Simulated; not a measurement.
# N8, r2SCAN: a self-consistent calculation at fixed positions

Program: an electronic-structure code (development build), plane waves with its own PAW datasets. The cell matches entry 9008571 of the Crystallography Open Database, at 1.000 times its volume per atom.

## Input

Lengths are in Å, energies in eV and positions fractional. Keys for the starting density, mixing and convergence are left out.

```yaml
crystal:
  lattice:
    - [5.644, 0.0, 0.0]
    - [0.0, 5.644, 0.0]
    - [0.0, 0.0, 5.644]
  atoms:
    - { symbol: "N", position: [0.054, 0.054, 0.054] }
    - { symbol: "N", position: [0.446, 0.946, 0.554] }
    - { symbol: "N", position: [0.554, 0.446, 0.946] }
    - { symbol: "N", position: [0.946, 0.554, 0.446] }
    - { symbol: "N", position: [0.946, 0.946, 0.946] }
    - { symbol: "N", position: [0.554, 0.054, 0.446] }
    - { symbol: "N", position: [0.446, 0.554, 0.054] }
    - { symbol: "N", position: [0.054, 0.446, 0.554] }
kpoints:
  mp_grid: { grid: [3, 3, 3], shift: [0.0, 0.0, 0.0] }
magnetization:
  spin_polarized: false
scf:
  occupations: { method: methfessel_paxton, width: 0.0878 }
  lower_state_search: "off"
hamiltonian:
  pseudopotentials: { kind: paw }
  xc: r2scan
basis:
  ecutwfc: 500
```

## Result

- Free energy: -3078.1672 eV per cell, -384.7709 eV per atom (its zero depends on the PAW datasets)
- Energy extrapolated to zero smearing: -3078.1672 eV per cell
- Valence electrons: 40
- k-points at the start of the run: 4
- Spin: not polarised

Electrons near each atom are the smooth valence density's integral over a sphere (radii in Å: N 1.02). The spheres may overlap, only waves up to 11 Å⁻¹ are summed, and the values aren't ionic charges.

| Atom | Electrons |
|---|---|
| N 1 | 5.71 |
| N 2 | 5.71 |
| N 3 | 5.71 |
| N 4 | 5.71 |
| N 5 | 5.71 |
| N 6 | 5.71 |
| N 7 | 5.71 |
| N 8 | 5.71 |

Long-wave Fourier components of the smooth valence density, as its integral over the cell times exp(-iG·r), in electrons:

| h k l | d, Å | Re | Im |
|---|---|---|---|
| 1 1 1 | 3.259 | 23.0 | 0.00 |
| 1 1 -1 | 3.259 | 23.0 | 0.00 |
| 1 -1 1 | 3.259 | 23.0 | 0.00 |
| 1 -1 -1 | 3.259 | 23.0 | 0.00 |
| 0 0 2 | 2.822 | 18.9 | 0.00 |
| 0 2 0 | 2.822 | 18.9 | 0.00 |
| 2 0 0 | 2.822 | 18.9 | 0.00 |
| 0 2 1 | 2.524 | -4.98 | 0.00 |
| 0 2 -1 | 2.524 | 4.98 | 0.00 |
| 1 0 2 | 2.524 | -4.98 | 0.00 |
| 1 0 -2 | 2.524 | 4.98 | 0.00 |
| 2 1 0 | 2.524 | -4.98 | 0.00 |
| 2 -1 0 | 2.524 | 4.98 | 0.00 |
| 1 1 2 | 2.304 | -4.11 | 0.00 |

This state isn't known to be the ground state.
